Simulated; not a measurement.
# Sb4Ca8, r2SCAN: a self-consistent calculation at fixed positions

Program: an electronic-structure code (development build), plane waves with its own PAW datasets. The cell is strained, with displaced atoms. It was generated, and needn't be a real material.

## Input

Lengths are in Å, energies in eV and positions fractional. Keys for the starting density, mixing and convergence are left out.

```yaml
crystal:
  lattice:
    - [-2.287103, 2.209993, 7.954555]
    - [4.496965, 0.052694, -0.037181]
    - [0.105388, 9.178108, -0.066601]
  atoms:
    - { symbol: Sb, position: [0.240887, 0.09793, 0.930008] }
    - { symbol: Sb, position: [0.273266, 0.180063, 0.432086] }
    - { symbol: Ca, position: [0.294911, 0.657771, 0.166936] }
    - { symbol: Ca, position: [0.303687, 0.637175, 0.66354] }
    - { symbol: Ca, position: [0.648081, 0.324786, 0.831984] }
    - { symbol: Ca, position: [0.633084, 0.318058, 0.353417] }
    - { symbol: Ca, position: [0.012281, 0.004307, 0.247679] }
    - { symbol: Ca, position: [0.993206, 0.012729, 0.741386] }
    - { symbol: Ca, position: [0.006541, 0.490455, 0.003996] }
    - { symbol: Ca, position: [0.015632, 0.470654, 0.497316] }
    - { symbol: Sb, position: [0.714832, 0.880321, 0.586492] }
    - { symbol: Sb, position: [0.727364, 0.86022, 0.073997] }
kpoints:
  mp_grid: { grid: [3, 4, 2], shift: [0.0, 0.5, 0.0] }
magnetization:
  spin_polarized: false
scf:
  occupations: { method: gaussian, width: 0.2045 }
  lower_state_search: "off"
hamiltonian:
  pseudopotentials: { kind: paw }
  xc: r2scan
basis:
  ecutwfc: 500
```

## Result

- Free energy: -40579.5207 eV per cell, -3381.6267 eV per atom (its zero depends on the PAW datasets)
- Energy extrapolated to zero smearing: -40579.4973 eV per cell
- Valence electrons: 140
- k-points at the start of the run: 12
- Spin: not polarised

Electrons near each atom are the smooth valence density's integral over a sphere (radii in Å: Sb 1.40, Ca 1.40). The spheres may overlap, only waves up to 11 Å⁻¹ are summed, and the values aren't ionic charges.

| Atom | Electrons |
|---|---|
| Sb 1 | 13.42 |
| Sb 2 | 13.45 |
| Ca 3 | 8.48 |
| Ca 4 | 8.48 |
| Ca 5 | 8.40 |
| Ca 6 | 8.41 |
| Ca 7 | 8.60 |
| Ca 8 | 8.61 |
| Ca 9 | 8.64 |
| Ca 10 | 8.65 |
| Sb 11 | 13.33 |
| Sb 12 | 13.27 |

Long-wave Fourier components of the smooth valence density, as its integral over the cell times exp(-iG·r), in electrons:

| h k l | d, Å | Re | Im |
|---|---|---|---|
| 0 0 1 | 8.850 | -1.06 | 1.32 |
| 1 0 0 | 7.951 | 12.9 | -4.98 |
| 1 0 1 | 6.889 | 1.44 | 0.61 |
| 1 0 -1 | 5.263 | 6.47 | 0.77 |
| 0 0 2 | 4.425 | 14.5 | -2.54 |
| 1 0 2 | 4.391 | 17.2 | -4.11 |
| 1 -1 0 | 4.345 | 16.0 | 5.06 |
| 0 1 0 | 4.308 | 14.9 | -4.31 |
| 2 0 1 | 4.049 | -1.06 | -3.22 |
| 0 1 1 | 4.031 | 3.23 | 8.52 |
| 2 0 0 | 3.976 | -28.2 | -13.8 |
| 1 -1 1 | 3.974 | -2.57 | -4.72 |
| 1 -1 -1 | 3.830 | 0.32 | -3.38 |
| 0 1 -1 | 3.733 | 3.72 | 3.96 |

This state isn't known to be the ground state.
